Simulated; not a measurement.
# Sn2Al2Ge3, PBE: a self-consistent calculation at fixed positions

Program: an electronic-structure code (development build), plane waves with its own PAW datasets. The cell is a known structure type with other elements put in, at an estimated volume. It was generated, and needn't be a real material.

## Input

Lengths are in Å, energies in eV and positions fractional. Keys for the starting density, mixing and convergence are left out.

```yaml
crystal:
  lattice:
    - [0.0, 0.0, 4.548464]
    - [4.107785, 0.0, 0.0]
    - [2.053893, 9.105667, -2.274232]
  atoms:
    - { symbol: Sn, position: [0.3584, 0.6416, 0.7168] }
    - { symbol: Sn, position: [0.6416, 0.3584, 0.2832] }
    - { symbol: Al, position: [0.4351, 0.0649, 0.8702] }
    - { symbol: Al, position: [0.5649, 0.9351, 0.1298] }
    - { symbol: Ge, position: [0.0, 0.5, 0.0] }
    - { symbol: Ge, position: [0.1832, 0.8168, 0.3664] }
    - { symbol: Ge, position: [0.8168, 0.1832, 0.6336] }
kpoints:
  mp_grid: { grid: [4, 5, 2], shift: [0.0, 0.0, 0.0] }
magnetization:
  spin_polarized: false
scf:
  occupations: { method: fermi_dirac, width: 0.0385 }
  lower_state_search: "off"
hamiltonian:
  pseudopotentials: { kind: paw }
  xc: pbe
basis:
  ecutwfc: 420
```

## Result

- Free energy: -26004.4382 eV per cell, -3714.9197 eV per atom (its zero depends on the PAW datasets)
- Energy extrapolated to zero smearing: -26004.4277 eV per cell
- Valence electrons: 76
- k-points at the start of the run: 22
- Spin: not polarised

Electrons near each atom are the smooth valence density's integral over a sphere (radii in Å: Sn 1.40, Al 1.40, Ge 1.40). The spheres may overlap, only waves up to 11 Å⁻¹ are summed, and the values aren't ionic charges.

| Atom | Electrons |
|---|---|
| Sn 1 | 12.41 |
| Sn 2 | 12.41 |
| Al 3 | 2.27 |
| Al 4 | 2.27 |
| Ge 5 | 12.44 |
| Ge 6 | 12.48 |
| Ge 7 | 12.48 |

Long-wave Fourier components of the smooth valence density, as its integral over the cell times exp(-iG·r), in electrons:

| h k l | d, Å | Re | Im |
|---|---|---|---|
| 0 0 1 | 9.106 | -6.40 | 0.00 |
| 0 0 2 | 4.553 | -10.7 | 0.00 |
| 1 0 0 | 4.413 | 4.84 | 0.00 |
| 1 0 -1 | 4.413 | 4.84 | 0.00 |
| 0 1 0 | 4.007 | -12.5 | 0.00 |
| 0 1 1 | 4.007 | -12.5 | 0.00 |
| 1 0 1 | 3.640 | 6.57 | 0.00 |
| 1 0 -2 | 3.640 | 6.57 | 0.00 |
| 0 1 -1 | 3.402 | -13.2 | 0.00 |
| 0 1 2 | 3.402 | -13.2 | 0.00 |
| 1 1 0 | 3.049 | 25.1 | 0.00 |
| 1 -1 -1 | 3.049 | 25.1 | 0.00 |
| 0 0 3 | 3.035 | 34.2 | 0.00 |
| 1 1 1 | 2.891 | -25.7 | 0.00 |

This state isn't known to be the ground state.
